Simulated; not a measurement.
# SrF4, r2SCAN: a self-consistent calculation at fixed positions

Program: an electronic-structure code (development build), plane waves with its own PAW datasets. The system is an isolated atom, molecule or cluster in a periodic box.

## Input

Lengths are in Å, energies in eV and positions fractional. Keys for the starting density, mixing and convergence are left out.

```yaml
crystal:
  lattice:
    - [16.378934, 0.0, 0.0]
    - [0.0, 16.378934, 0.0]
    - [0.0, 0.0, 16.378934]
  atoms:
    - { symbol: Sr, position: [0.5, 0.5, 0.5] }
    - { symbol: F, position: [0.653163634, 0.5, 0.5] }
    - { symbol: F, position: [0.5, 0.653163634, 0.5] }
    - { symbol: F, position: [0.346836366, 0.5, 0.5] }
    - { symbol: F, position: [0.5, 0.346836366, 0.5] }
kpoints:
  mp_grid: { grid: [1, 1, 1], shift: [0.0, 0.0, 0.0] }
magnetization:
  spin_polarized: false
scf:
  occupations: { method: gaussian, width: 0.1663 }
  lower_state_search: "off"
hamiltonian:
  pseudopotentials: { kind: paw }
  xc: r2scan
basis:
  ecutwfc: 500
```

## Result

- Free energy: -6789.6145 eV per cell, -1357.9229 eV per atom (its zero depends on the PAW datasets)
- Energy extrapolated to zero smearing: -6789.4364 eV per cell
- Valence electrons: 38
- k-points at the start of the run: 1
- Spin: not polarised

Electrons near each atom are the smooth valence density's integral over a sphere (radii in Å: Sr 1.40, F 0.96). The spheres may overlap, only waves up to 11 Å⁻¹ are summed, and the values aren't ionic charges.

| Atom | Electrons |
|---|---|
| Sr 1 | 7.91 |
| F 2 | 6.49 |
| F 3 | 6.49 |
| F 4 | 6.49 |
| F 5 | 6.49 |

Long-wave Fourier components of the smooth valence density, as its integral over the cell times exp(-iG·r), in electrons:

| h k l | d, Å | Re | Im |
|---|---|---|---|
| 0 0 1 | 16.379 | -37.5 | 0.00 |
| 0 1 0 | 16.379 | -31.3 | 0.00 |
| 1 0 0 | 16.379 | -31.3 | 0.00 |
| 0 1 1 | 11.582 | 30.9 | 0.00 |
| 0 1 -1 | 11.582 | 30.9 | 0.00 |
| 1 0 1 | 11.582 | 30.9 | 0.00 |
| 1 0 -1 | 11.582 | 30.9 | 0.00 |
| 1 1 0 | 11.582 | 24.7 | 0.00 |
| 1 -1 0 | 11.582 | 24.7 | 0.00 |
| 1 1 1 | 9.456 | -24.4 | 0.00 |
| 1 1 -1 | 9.456 | -24.4 | 0.00 |
| 1 -1 1 | 9.456 | -24.4 | 0.00 |
| 1 -1 -1 | 9.456 | -24.4 | 0.00 |
| 0 0 2 | 8.190 | 36.1 | 0.00 |

This state isn't known to be the ground state.
